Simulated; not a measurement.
# Sc3RuF4, r2SCAN: a self-consistent calculation at fixed positions

Program: an electronic-structure code (development build), plane waves with its own PAW datasets. The cell is a known structure type with other elements put in, at an estimated volume. It was generated, and needn't be a real material.

## Input

Lengths are in Å, energies in eV and positions fractional. Keys for the starting density, mixing and convergence are left out.

```yaml
crystal:
  lattice:
    - [0.0, 4.73371674, 0.0]
    - [3.49134288, 0.0, 0.0]
    - [1.74567094, 2.36685786, -6.5297916]
  atoms:
    - { symbol: Sc, position: [0.5, 0.0, 0.0] }
    - { symbol: Sc, position: [0.19002, 0.19002, 0.61996] }
    - { symbol: Sc, position: [0.80998, 0.80998, 0.38004] }
    - { symbol: Ru, position: [0.0, 0.5, 0.0] }
    - { symbol: F, position: [0.5298, 0.3708, 0.2584] }
    - { symbol: F, position: [0.2118, 0.3708, 0.2584] }
    - { symbol: F, position: [0.4702, 0.6292, 0.7416] }
    - { symbol: F, position: [0.7882, 0.6292, 0.7416] }
kpoints:
  mp_grid: { grid: [4, 5, 3], shift: [0.5, 0.5, 0.5] }
magnetization:
  spin_polarized: false
scf:
  occupations: { method: fermi_dirac }
  lower_state_search: "off"
hamiltonian:
  pseudopotentials: { kind: paw }
  xc: r2scan
basis:
  ecutwfc: 500
```

## Result

- Free energy: -15543.9461 eV per cell, -1942.9933 eV per atom (its zero depends on the PAW datasets)
- Energy extrapolated to zero smearing: -15543.8167 eV per cell
- Valence electrons: 77
- k-points at the start of the run: 30
- Spin: not polarised

Electrons near each atom are the smooth valence density's integral over a sphere (radii in Å: Sc 1.40, Ru 1.40, F 0.96). The spheres may overlap, only waves up to 11 Å⁻¹ are summed, and the values aren't ionic charges.

| Atom | Electrons |
|---|---|
| Sc 1 | 9.42 |
| Sc 2 | 9.42 |
| Sc 3 | 9.42 |
| Ru 4 | 15.06 |
| F 5 | 6.87 |
| F 6 | 6.87 |
| F 7 | 6.87 |
| F 8 | 6.87 |

Long-wave Fourier components of the smooth valence density, as its integral over the cell times exp(-iG·r), in electrons:

| h k l | d, Å | Re | Im |
|---|---|---|---|
| 0 0 1 | 6.530 | 8.52 | 0.00 |
| 1 0 0 | 4.450 | 1.41 | 0.00 |
| 1 0 1 | 4.450 | 1.41 | 0.00 |
| 0 1 0 | 3.373 | -14.2 | 0.00 |
| 0 1 1 | 3.373 | -14.2 | 0.00 |
| 0 0 2 | 3.265 | -4.08 | 0.00 |
| 1 0 2 | 3.204 | 0.98 | 0.00 |
| 1 0 -1 | 3.204 | 0.98 | 0.00 |
| 1 1 1 | 2.810 | 8.08 | 0.00 |
| 1 -1 0 | 2.810 | 8.08 | 0.00 |
| 0 1 2 | 2.724 | 2.19 | 0.00 |
| 0 1 -1 | 2.724 | 2.19 | 0.00 |
| 1 1 2 | 2.581 | -22.1 | 0.00 |
| 1 -1 -1 | 2.581 | -22.1 | 0.00 |

This state isn't known to be the ground state.
